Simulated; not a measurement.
# PrO3Ba, LDA +U with spin-orbit coupling: a self-consistent calculation at fixed positions

Program: an electronic-structure code (development build), plane waves with its own PAW datasets. The cell is a known structure type with other elements put in, at an estimated volume, with no exact symmetry. It was generated, and needn't be a real material.

## Input

Lengths are in Å, energies in eV and positions fractional. Keys for the starting density, mixing and convergence are left out.

```yaml
crystal:
  lattice:
    - [4.52134555, 0.0, 0.0]
    - [0.0, 4.52134555, 0.0]
    - [0.0, 0.0, 4.52134555]
  atoms:
    - { symbol: Pr, position: [0.987313956, 0.995257, 0.013016627] }
    - { symbol: O, position: [0.503682234, 0.990444969, 0.013073421] }
    - { symbol: O, position: [0.00525979, 0.5155521, 0.004073636] }
    - { symbol: O, position: [0.980039123, 0.019966008, 0.506963944] }
    - { symbol: Ba, position: [0.497578757, 0.498325503, 0.489668519] }
kpoints:
  mp_grid: { grid: [4, 4, 4], shift: [0.5, 0.5, 0.5] }
magnetization:
  noncollinear: true
  spin_orbit: true
scf:
  occupations: { method: fermi_dirac }
hamiltonian:
  pseudopotentials: { kind: paw_fr }
  xc: lda
  hubbard:
    projectors: all-electron-ortho-atomic
    sites: [{ species: Pr, l: f, u: 3.06, j: 0.62 }]
    double_counting: amf
basis:
  ecutwfc: 420
```

## Result

- Free energy: -14216.2033 eV per cell, -2843.2407 eV per atom (its zero depends on the PAW datasets)
- Energy extrapolated to zero smearing: -14216.1367 eV per cell
- Valence electrons: 41
- k-points at the start of the run: 32
- Spin: spinor wavefunctions, with every site's spin moment under 0.01 μB

Electrons near each atom are the smooth valence density's integral over a sphere (radii in Å: Pr 1.40, O 0.95, Ba 1.40). The spheres may overlap, only waves up to 11 Å⁻¹ are summed, and the values aren't ionic charges.

| Atom | Electrons |
|---|---|
| Pr 1 | 10.68 |
| O 2 | 5.58 |
| O 3 | 5.58 |
| O 4 | 5.57 |
| Ba 5 | 7.27 |

Eigenvalues of the Hubbard occupation matrices (spin and orbital together):

- Pr 1 4f: 0.02 0.02 0.05 0.05 0.05 0.05 0.12 0.12 0.17 0.17 0.17 0.17 0.54 0.54

Long-wave Fourier components of the smooth valence density, as its integral over the cell times exp(-iG·r), in electrons:

| h k l | d, Å | Re | Im |
|---|---|---|---|
| 0 0 1 | 4.521 | 8.11 | -1.44 |
| 0 1 0 | 4.521 | 8.12 | 0.37 |
| 1 0 0 | 4.521 | 8.07 | 1.23 |
| 0 1 1 | 3.197 | 5.26 | 1.25 |
| 0 1 -1 | 3.197 | 5.11 | 1.88 |
| 1 0 1 | 3.197 | 5.20 | 0.13 |
| 1 0 -1 | 3.197 | 5.16 | -0.32 |
| 1 1 0 | 3.197 | 5.18 | 1.22 |
| 1 -1 0 | 3.197 | 5.04 | 1.59 |
| 1 1 1 | 2.610 | -10.2 | 0.90 |
| 1 1 -1 | 2.610 | -10.3 | 0.73 |
| 1 -1 1 | 2.610 | -10.1 | -0.65 |
| 1 -1 -1 | 2.610 | -10.1 | -0.80 |
| 0 0 2 | 2.261 | 15.4 | -1.39 |

A later search on this cell and these settings reached a state 156 meV per atom lower, so the state above isn't the ground state. An open f shell has many self-consistent states, and a run often ends in a higher one.
